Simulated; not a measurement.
# S6Ir2, a composed functional: a self-consistent calculation at fixed positions

Program: an electronic-structure code (development build), plane waves with its own PAW datasets. The cell is a crystal's, with a point defect. It was generated, and needn't be a real material.

## Input

Lengths are in Å, energies in eV and positions fractional. Keys for the starting density, mixing and convergence are left out.

```yaml
crystal:
  lattice:
    - [6.579156, -0.007125, 0.020783]
    - [-3.295749, 5.650021, -0.000853]
    - [0.011864, 0.006288, 3.752281]
  atoms:
    - { symbol: S, position: [0.399994, 0.306149, 0.293026] }
    - { symbol: S, position: [0.115669, 0.403229, 0.735871] }
    - { symbol: S, position: [0.657877, 0.055259, 0.203013] }
    - { symbol: S, position: [0.615657, 0.672192, 0.704927] }
    - { symbol: Ir, position: [0.884195, 0.634465, 0.275725] }
    - { symbol: S, position: [0.285031, 0.884621, 0.727787] }
    - { symbol: S, position: [0.301483, 0.649778, 0.218237] }
    - { symbol: Ir, position: [0.663387, 0.342825, 0.757703] }
kpoints:
  mp_grid: { grid: [3, 3, 5], shift: [0.5, 0.0, 0.5] }
magnetization:
  spin_polarized: false
scf:
  occupations: { method: fermi_dirac, width: 0.0551 }
  lower_state_search: "off"
hamiltonian:
  pseudopotentials: { kind: paw }
  xc: { exchange: b88, correlation: pbe }
basis:
  ecutwfc: 420
```

## Result

- Free energy: -29375.0939 eV per cell, -3671.8867 eV per atom (its zero depends on the PAW datasets)
- Energy extrapolated to zero smearing: -29375.0615 eV per cell
- Valence electrons: 70
- k-points at the start of the run: 23
- Spin: not polarised

Electrons near each atom are the smooth valence density's integral over a sphere (radii in Å: S 1.32, Ir 1.40). The spheres may overlap, only waves up to 11 Å⁻¹ are summed, and the values aren't ionic charges.

| Atom | Electrons |
|---|---|
| S 1 | 5.26 |
| S 2 | 5.20 |
| S 3 | 5.15 |
| S 4 | 5.33 |
| Ir 5 | 15.84 |
| S 6 | 5.15 |
| S 7 | 5.32 |
| Ir 8 | 16.10 |

Long-wave Fourier components of the smooth valence density, as its integral over the cell times exp(-iG·r), in electrons:

| h k l | d, Å | Re | Im |
|---|---|---|---|
| 1 -1 0 | 5.690 | -9.17 | -20.0 |
| 1 0 0 | 5.679 | -5.47 | 14.1 |
| 0 1 0 | 5.646 | -19.9 | 1.07 |
| 0 0 1 | 3.752 | -2.35 | 0.27 |
| 2 -1 0 | 3.289 | 15.0 | -2.78 |
| 1 -2 0 | 3.270 | -0.95 | 6.99 |
| 1 1 0 | 3.264 | -0.88 | 2.15 |
| 1 0 1 | 3.141 | -2.15 | -9.08 |
| 1 -1 1 | 3.138 | -2.71 | -1.04 |
| 0 1 1 | 3.130 | 14.2 | -1.98 |
| 1 -1 -1 | 3.127 | -1.41 | 5.59 |
| 1 0 -1 | 3.120 | -0.02 | 8.91 |
| 0 1 -1 | 3.120 | -10.6 | -1.26 |
| 2 -2 0 | 2.845 | -14.1 | 3.44 |

This state isn't known to be the ground state.
